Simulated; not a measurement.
# Sn4Pd4Sm4, a composed functional: a self-consistent calculation at fixed positions

Program: an electronic-structure code (development build), plane waves with its own PAW datasets. The cell is a slab in vacuum. It was generated, and needn't be a real material.

## Input

Lengths are in Å, energies in eV and positions fractional. Keys for the starting density, mixing and convergence are left out.

```yaml
crystal:
  lattice:
    - [7.351934, 0.0, 0.0]
    - [-0.185832, -7.997852, 0.0]
    - [0.0, 0.0, 19.4288004]
  atoms:
    - { symbol: Sn, position: [0.308882, 0.411073, 0.43749484] }
    - { symbol: Sn, position: [0.22312, 0.914338, 0.56153048] }
    - { symbol: Sn, position: [0.811036, 0.105838, 0.44548973] }
    - { symbol: Sn, position: [0.722438, 0.590577, 0.55795726] }
    - { symbol: Pd, position: [0.210138, 0.084061, 0.44025027], spin: 1.0 }
    - { symbol: Pd, position: [0.323611, 0.592017, 0.55415413], spin: -1.0 }
    - { symbol: Pd, position: [0.704974, 0.412804, 0.43814403], spin: 1.0 }
    - { symbol: Pd, position: [0.827401, 0.921067, 0.56108236], spin: -1.0 }
    - { symbol: Sm, position: [0.993987, 0.709084, 0.44226995], spin: 5.0 }
    - { symbol: Sm, position: [0.520943, 0.201267, 0.5560052], spin: -5.0 }
    - { symbol: Sm, position: [0.51152, 0.804471, 0.44077142], spin: 5.0 }
    - { symbol: Sm, position: [0.024719, 0.317992, 0.56250516], spin: -5.0 }
kpoints:
  mp_grid: { grid: [3, 3, 1], shift: [0.0, 0.0, 0.0] }
magnetization:
  spin_polarized: true
scf:
  occupations: { method: fermi_dirac }
hamiltonian:
  pseudopotentials: { kind: paw }
  xc:
    exchange: { pbe: { weight: 1.0, kappa: 0.532, mu: 0.1467 } }
    correlation: { pbe: 1.0 }
efield:
  axis: 3
  dipole_correction: true
  amplitude: -0.289
basis:
  ecutwfc: 420
```

## Result

- Free energy: -84105.6950 eV per cell, -7008.8079 eV per atom (its zero depends on the PAW datasets)
- Energy extrapolated to zero smearing: -84105.0491 eV per cell
- Valence electrons: 192
- k-points at the start of the run: 5
- Spin: collinear
- Total spin moment of the cell: about 0.1 μB

Electrons near each atom are the smooth valence density's integral over a sphere (radii in Å: Sn 1.40, Pd 1.40, Sm 1.40). The spheres may overlap, only waves up to 11 Å⁻¹ are summed, and the values aren't ionic charges. The spin moments are the program's own, from other spheres that don't overlap.

| Atom | Electrons | Spin moment, μB |
|---|---|---|
| Sn 1 | 12.27 | -0.01 |
| Sn 2 | 12.28 | 0.00 |
| Sn 3 | 12.33 | -0.01 |
| Sn 4 | 12.30 | 0.01 |
| Pd 5 | 17.20 | -0.02 |
| Pd 6 | 17.24 | 0.02 |
| Pd 7 | 17.24 | -0.02 |
| Pd 8 | 17.21 | 0.02 |
| Sm 9 | 13.73 | 5.70 |
| Sm 10 | 13.74 | -5.68 |
| Sm 11 | 13.73 | 5.69 |
| Sm 12 | 13.73 | -5.69 |

Long-wave Fourier components of the smooth valence density, as the integral over the cell of the density times exp(-iG·r), in electrons:

| h k l | d, Å | Re | Im |
|---|---|---|---|
| 0 0 1 | 19.429 | -176 | -0.17 |
| 0 0 2 | 9.714 | 133 | 0.35 |
| 0 1 0 | 7.998 | -0.13 | -0.63 |
| 0 1 1 | 7.396 | -3.55 | 1.25 |
| 0 1 -1 | 7.396 | 3.77 | -0.37 |
| 1 0 0 | 7.350 | -0.10 | 0.83 |
| 1 0 1 | 6.875 | 0.30 | 0.66 |
| 1 0 -1 | 6.875 | 0.24 | -2.26 |
| 0 0 3 | 6.476 | -74.8 | -0.41 |
| 0 1 2 | 6.175 | 6.56 | -1.06 |
| 0 1 -2 | 6.175 | -6.68 | 1.18 |
| 1 0 2 | 5.861 | -0.90 | -1.60 |
| 1 0 -2 | 5.861 | -0.50 | 2.99 |
| 1 -1 0 | 5.476 | 12.9 | -2.76 |

This state isn't known to be the ground state. An open f shell has many self-consistent states, and a run often ends in a higher one.
